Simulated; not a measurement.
# Rb4Sb2O8Li2, revPBE: a self-consistent calculation at fixed positions

Program: an electronic-structure code (development build), plane waves with its own PAW datasets. The cell is a known structure type with other elements put in, at an estimated volume. It was generated, and needn't be a real material.

## Input

Lengths are in Å, energies in eV and positions fractional. Keys for the starting density, mixing and convergence are left out.

```yaml
crystal:
  lattice:
    - [5.855992, 0.0, 0.0]
    - [2.927996, -5.8907, 0.0]
    - [0.0, 0.0, -7.971634]
  atoms:
    - { symbol: Rb, position: [0.3959, 0.2082, 0.0] }
    - { symbol: Rb, position: [0.6041, 0.7918, 0.5] }
    - { symbol: Sb, position: [0.3104, 0.3792, 0.5551] }
    - { symbol: Sb, position: [0.6896, 0.6208, 0.0551] }
    - { symbol: O, position: [0.1679, 0.6642, 0.5228] }
    - { symbol: O, position: [0.8321, 0.3358, 0.0228] }
    - { symbol: Rb, position: [0.9422, 0.1156, 0.3465] }
    - { symbol: Rb, position: [0.0578, 0.8844, 0.8465] }
    - { symbol: O, position: [0.3682, 0.2636, 0.3581] }
    - { symbol: O, position: [0.6318, 0.7364, 0.8581] }
    - { symbol: Li, position: [0.7935, 0.413, 0.7676] }
    - { symbol: Li, position: [0.2065, 0.587, 0.2676] }
    - { symbol: O, position: [0.1182, 0.2922, 0.6604] }
    - { symbol: O, position: [0.8818, 0.7078, 0.1604] }
    - { symbol: O, position: [0.5896, 0.2922, 0.6604] }
    - { symbol: O, position: [0.4104, 0.7078, 0.1604] }
kpoints:
  mp_grid: { grid: [4, 3, 3], shift: [0.0, 0.5, 0.5] }
magnetization:
  spin_polarized: false
scf:
  occupations: { method: fermi_dirac, width: 0.0107 }
  lower_state_search: "off"
hamiltonian:
  pseudopotentials: { kind: paw }
  xc: revpbe
basis:
  ecutwfc: 420
```

## Result

- Free energy: -31029.0182 eV per cell, -1939.3136 eV per atom (its zero depends on the PAW datasets)
- Energy extrapolated to zero smearing: -31029.0182 eV per cell
- Valence electrons: 120
- k-points at the start of the run: 14
- Spin: not polarised

Electrons near each atom are the smooth valence density's integral over a sphere (radii in Å: Rb 1.40, Sb 1.40, O 0.95, Li 1.40). The spheres may overlap, only waves up to 11 Å⁻¹ are summed, and the values aren't ionic charges.

| Atom | Electrons |
|---|---|
| Rb 1 | 7.48 |
| Rb 2 | 7.48 |
| Sb 3 | 16.21 |
| Sb 4 | 16.21 |
| O 5 | 5.91 |
| O 6 | 5.91 |
| Rb 7 | 7.48 |
| Rb 8 | 7.48 |
| O 9 | 5.89 |
| O 10 | 5.89 |
| Li 11 | 3.68 |
| Li 12 | 3.68 |
| O 13 | 5.91 |
| O 14 | 5.91 |
| O 15 | 5.91 |
| O 16 | 5.91 |

Long-wave Fourier components of the smooth valence density, as its integral over the cell times exp(-iG·r), in electrons:

| h k l | d, Å | Re | Im |
|---|---|---|---|
| 0 1 0 | 5.891 | -21.0 | 0.00 |
| 1 0 0 | 5.244 | -8.96 | 0.00 |
| 1 1 0 | 5.244 | -8.96 | 0.00 |
| 0 1 1 | 4.738 | 9.04 | 16.1 |
| 0 1 -1 | 4.738 | -9.04 | 16.1 |
| 1 0 1 | 4.381 | 2.51 | 25.4 |
| 1 0 -1 | 4.381 | -2.51 | 25.4 |
| 1 1 1 | 4.381 | -2.51 | -25.4 |
| 1 1 -1 | 4.381 | 2.51 | -25.4 |
| 0 0 2 | 3.986 | 17.9 | -13.8 |
| 0 1 2 | 3.301 | -9.65 | 19.8 |
| 0 1 -2 | 3.301 | -9.65 | -19.8 |
| 1 2 0 | 3.262 | 21.4 | 0.00 |
| 1 -1 0 | 3.262 | 21.4 | 0.00 |

This state isn't known to be the ground state.
